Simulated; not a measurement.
# Mn4Ge4, a composed functional: a self-consistent calculation at fixed positions

Program: an electronic-structure code (development build), plane waves with its own PAW datasets. The cell is a known structure type with other elements put in, at an estimated volume. It was generated, and needn't be a real material.

## Input

Lengths are in Å, energies in eV and positions fractional. Keys for the starting density, mixing and convergence are left out.

```yaml
crystal:
  lattice:
    - [4.690903, 0.0, 0.0]
    - [0.0, 4.690903, 0.0]
    - [0.0, 0.0, 4.690903]
  atoms:
    - { symbol: Mn, position: [0.1381, 0.1381, 0.1381] }
    - { symbol: Mn, position: [0.3619, 0.8619, 0.6381] }
    - { symbol: Mn, position: [0.6381, 0.3619, 0.8619] }
    - { symbol: Mn, position: [0.8619, 0.6381, 0.3619] }
    - { symbol: Ge, position: [0.8462, 0.8462, 0.8462] }
    - { symbol: Ge, position: [0.6538, 0.1538, 0.3462] }
    - { symbol: Ge, position: [0.3462, 0.6538, 0.1538] }
    - { symbol: Ge, position: [0.1538, 0.3462, 0.6538] }
kpoints:
  mp_grid: { grid: [4, 4, 4], shift: [0.0, 0.0, 0.0] }
magnetization:
  spin_polarized: false
scf:
  occupations: { method: fermi_dirac, width: 0.01 }
  lower_state_search: "off"
hamiltonian:
  pseudopotentials: { kind: paw }
  xc:
    exchange: { pbe: { weight: 1.0, kappa: 0.951, mu: 0.1552 } }
    correlation: pbesol
basis:
  ecutwfc: 420
```

## Result

- Free energy: -32607.6129 eV per cell, -4075.9516 eV per atom (its zero depends on the PAW datasets)
- Energy extrapolated to zero smearing: -32607.6108 eV per cell
- Valence electrons: 116
- k-points at the start of the run: 11
- Spin: not polarised

Electrons near each atom are the smooth valence density's integral over a sphere (radii in Å: Mn 1.40, Ge 1.40). The spheres may overlap, only waves up to 11 Å⁻¹ are summed, and the values aren't ionic charges.

| Atom | Electrons |
|---|---|
| Mn 1 | 14.97 |
| Mn 2 | 14.97 |
| Mn 3 | 14.97 |
| Mn 4 | 14.97 |
| Ge 5 | 13.37 |
| Ge 6 | 13.37 |
| Ge 7 | 13.37 |
| Ge 8 | 13.37 |

Long-wave Fourier components of the smooth valence density, as its integral over the cell times exp(-iG·r), in electrons:

| h k l | d, Å | Re | Im |
|---|---|---|---|
| 0 1 1 | 3.317 | 0.00 | -2.80 |
| 0 1 -1 | 3.317 | 0.00 | -2.80 |
| 1 0 1 | 3.317 | 0.00 | -2.80 |
| 1 0 -1 | 3.317 | 0.00 | 2.80 |
| 1 1 0 | 3.317 | 0.00 | -2.80 |
| 1 -1 0 | 3.317 | 0.00 | -2.80 |
| 1 1 1 | 2.708 | 17.2 | -2.98 |
| 1 1 -1 | 2.708 | 17.2 | 2.98 |
| 1 -1 1 | 2.708 | 17.2 | 2.98 |
| 1 -1 -1 | 2.708 | 17.2 | -2.98 |
| 0 0 2 | 2.345 | -17.3 | 0.00 |
| 0 2 0 | 2.345 | -17.3 | 0.00 |
| 2 0 0 | 2.345 | -17.3 | 0.00 |
| 0 1 2 | 2.098 | 0.00 | -3.81 |

This state isn't known to be the ground state.
